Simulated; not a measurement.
# Pt2Cu2F2S4, r2SCAN: a self-consistent calculation at fixed positions

Program: an electronic-structure code (development build), plane waves with its own PAW datasets. The cell is a known structure type with other elements put in, at an estimated volume. It was generated, and needn't be a real material.

## Input

Lengths are in Å, energies in eV and positions fractional. Keys for the starting density, mixing and convergence are left out.

```yaml
crystal:
  lattice:
    - [-5.557371, 0.0, 0.0]
    - [0.0, 0.0, 3.566898]
    - [0.0, 7.538348, 1.783449]
  atoms:
    - { symbol: Pt, position: [0.75, 0.873, 0.36] }
    - { symbol: Pt, position: [0.25, 0.233, 0.64] }
    - { symbol: Cu, position: [0.751, 0.598, 0.908] }
    - { symbol: Cu, position: [0.251, 0.506, 0.092] }
    - { symbol: F, position: [0.133, 0.822, 0.46] }
    - { symbol: F, position: [0.633, 0.282, 0.54] }
    - { symbol: S, position: [0.35, 0.634, 0.832] }
    - { symbol: S, position: [0.85, 0.466, 0.168] }
    - { symbol: S, position: [0.35, 0.934, 0.232] }
    - { symbol: S, position: [0.85, 0.166, 0.768] }
kpoints:
  mp_grid: { grid: [3, 5, 3], shift: [0.0, 0.5, 0.5] }
magnetization:
  spin_polarized: false
scf:
  occupations: { method: gaussian, width: 0.2268 }
  lower_state_search: "off"
hamiltonian:
  pseudopotentials: { kind: paw }
  xc: r2scan
basis:
  ecutwfc: 500
```

## Result

- Free energy: -43575.3752 eV per cell, -4357.5375 eV per atom (its zero depends on the PAW datasets)
- Energy extrapolated to zero smearing: -43575.3234 eV per cell
- Valence electrons: 112
- k-points at the start of the run: 23
- Spin: not polarised

Electrons near each atom are the smooth valence density's integral over a sphere (radii in Å: Pt 1.40, Cu 1.40, F 0.96, S 1.32). The spheres may overlap, only waves up to 11 Å⁻¹ are summed, and the values aren't ionic charges.

| Atom | Electrons |
|---|---|
| Pt 1 | 16.91 |
| Pt 2 | 16.91 |
| Cu 3 | 19.42 |
| Cu 4 | 19.42 |
| F 5 | 6.70 |
| F 6 | 6.70 |
| S 7 | 5.67 |
| S 8 | 5.67 |
| S 9 | 5.50 |
| S 10 | 5.51 |

Long-wave Fourier components of the smooth valence density, as its integral over the cell times exp(-iG·r), in electrons:

| h k l | d, Å | Re | Im |
|---|---|---|---|
| 0 0 1 | 7.538 | 2.72 | 0.00 |
| 1 0 1 | 4.473 | 0.38 | -1.27 |
| 1 0 -1 | 4.473 | -0.38 | 1.27 |
| 0 0 2 | 3.769 | 7.75 | 0.00 |
| 0 1 0 | 3.471 | -17.6 | 5.88 |
| 0 1 1 | 3.471 | -17.6 | 5.88 |
| 1 0 2 | 3.119 | -42.3 | 1.71 |
| 1 0 -2 | 3.119 | 42.3 | -1.71 |
| 1 1 0 | 2.944 | -12.8 | 8.46 |
| 1 1 1 | 2.944 | 12.8 | -8.46 |
| 1 -1 0 | 2.944 | 15.3 | 1.46 |
| 1 -1 -1 | 2.944 | -15.3 | -1.46 |
| 0 1 2 | 2.909 | -43.1 | 14.7 |
| 0 1 -1 | 2.909 | -43.1 | 14.7 |

This state isn't known to be the ground state.
